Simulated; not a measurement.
# PrC2, a composed functional: a self-consistent calculation at fixed positions

Program: an electronic-structure code (development build), plane waves with its own PAW datasets. The cell is a known structure type with other elements put in, at an estimated volume. It was generated, and needn't be a real material.

## Input

Lengths are in Å, energies in eV and positions fractional. Keys for the starting density, mixing and convergence are left out.

```yaml
crystal:
  lattice:
    - [0.0, 2.804046, 2.804046]
    - [2.804046, 0.0, 2.804046]
    - [2.804046, 2.804046, 0.0]
  atoms:
    - { symbol: Pr, position: [0.0, 0.0, 0.0] }
    - { symbol: C, position: [0.25, 0.25, 0.25] }
    - { symbol: C, position: [0.75, 0.75, 0.75] }
kpoints:
  mp_grid: { grid: [3, 3, 3], shift: [0, 0, 0] }
magnetization:
  spin_polarized: false
scf:
  occupations: { method: fermi_dirac }
hamiltonian:
  pseudopotentials: { kind: paw }
  xc:
    exchange: pbe
    correlation: pbe
    exx: [{ coeff: 0.285, omega: 0.762 }, { coeff: 0.052 }]
basis:
  ecutwfc: 420
```

## Result

The hybrid ran on the mesh above. Its free energy and density were then corrected to a 6×6×6 mesh, by adding the change that a PBE run showed between the two meshes.

- Free energy: -7433.6725 eV per cell, -2477.8908 eV per atom (its zero depends on the PAW datasets)
- Valence electrons: 21
- k-points at the start of the run: 4
- Spin: not polarised

Electrons near each atom are the smooth valence density's integral over a sphere (radii in Å: Pr 1.40, C 1.06). The spheres may overlap, only waves up to 11 Å⁻¹ are summed, and the values aren't ionic charges.

| Atom | Electrons |
|---|---|
| Pr 1 | 10.68 |
| C 2 | 3.45 |
| C 3 | 3.45 |

Long-wave Fourier components of the smooth valence density, as its integral over the cell times exp(-iG·r), in electrons:

| h k l | d, Å | Re | Im |
|---|---|---|---|
| 1 1 1 | 3.238 | 6.11 | 0.00 |
| 0 0 1 | 3.238 | 6.11 | 0.00 |
| 0 1 0 | 3.238 | 6.11 | 0.00 |
| 1 0 0 | 3.238 | 6.11 | 0.00 |
| 0 1 1 | 2.804 | 0.70 | 0.00 |
| 1 0 1 | 2.804 | 0.70 | 0.00 |
| 1 1 0 | 2.804 | 0.70 | 0.00 |
| 1 1 2 | 1.983 | 4.34 | 0.00 |
| 1 -1 0 | 1.983 | 4.34 | 0.00 |
| 0 1 -1 | 1.983 | 4.34 | 0.00 |
| 1 0 -1 | 1.983 | 4.34 | 0.00 |
| 1 2 1 | 1.983 | 4.34 | 0.00 |
| 2 1 1 | 1.983 | 4.34 | 0.00 |
| 0 2 1 | 1.691 | 1.05 | 0.00 |

This state isn't known to be the ground state.
